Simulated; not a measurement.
# CdNi3N, HSE06: a self-consistent calculation at fixed positions

Program: an electronic-structure code (development build), plane waves with its own PAW datasets. The cell is strained, with displaced atoms. It was generated, and needn't be a real material.

## Input

Lengths are in Å, energies in eV and positions fractional. Keys for the starting density, mixing and convergence are left out.

```yaml
crystal:
  lattice:
    - [3.867862, -0.024975, 0.021613]
    - [-0.024975, 3.79949, -0.045947]
    - [0.021613, -0.045947, 3.887116]
  atoms:
    - { symbol: Cd, position: [0.015432, 0.001698, 0.063315], spin: 0.0 }
    - { symbol: Ni, position: [0.942184, 0.494702, 0.541991], spin: 2.0 }
    - { symbol: Ni, position: [0.513639, 0.984235, 0.487302], spin: -2.0 }
    - { symbol: Ni, position: [0.466335, 0.46415, 0.004249], spin: 2.0 }
    - { symbol: "N", position: [0.508549, 0.537317, 0.488342], spin: 0.0 }
kpoints:
  mp_grid: { grid: [5, 5, 5], shift: [0, 0, 0] }
magnetization:
  spin_polarized: true
scf:
  occupations: { method: fermi_dirac, width: 0.0265 }
hamiltonian:
  pseudopotentials: { kind: paw }
  xc: hse06
basis:
  ecutwfc: 420
```

## Result

- Free energy: -26154.5218 eV per cell, -5230.9044 eV per atom (its zero depends on the PAW datasets)
- Energy extrapolated to zero smearing: -26154.5212 eV per cell
- Valence electrons: 79
- k-points at the start of the run: 63
- Spin: collinear
- Total spin moment of the cell: about 0.9 μB

Electrons near each atom are the smooth valence density's integral over a sphere (radii in Å: Cd 1.40, Ni 1.38, N 1.02). The spheres may overlap, only waves up to 11 Å⁻¹ are summed, and the values aren't ionic charges. The spin moments are the program's own, from other spheres that don't overlap.

| Atom | Electrons | Spin moment, μB |
|---|---|---|
| Cd 1 | 19.00 | -0.01 |
| Ni 2 | 18.38 | 0.06 |
| Ni 3 | 18.48 | 0.36 |
| Ni 4 | 18.07 | 0.54 |
| N 5 | 5.28 | -0.07 |

Long-wave Fourier components of the smooth valence density, as its integral over the cell times exp(-iG·r), in electrons:

| h k l | d, Å | Re | Im |
|---|---|---|---|
| 0 0 1 | 3.886 | -4.11 | -4.00 |
| 1 0 0 | 3.867 | -4.11 | 2.22 |
| 0 1 0 | 3.798 | -3.06 | -1.63 |
| 1 0 1 | 2.756 | 1.39 | -9.75 |
| 0 1 -1 | 2.749 | 1.39 | 4.09 |
| 1 -1 0 | 2.728 | 3.41 | -2.52 |
| 1 0 -1 | 2.726 | 4.67 | -9.59 |
| 1 1 0 | 2.693 | 2.10 | -1.97 |
| 0 1 1 | 2.685 | 1.55 | -13.3 |
| 1 -1 1 | 2.259 | 41.5 | -6.48 |
| 1 1 -1 | 2.223 | 38.3 | 15.3 |
| 1 -1 -1 | 2.207 | 39.1 | 6.44 |
| 1 1 1 | 2.204 | 39.6 | 2.67 |
| 0 0 2 | 1.943 | 37.4 | -10.2 |

This state isn't known to be the ground state.
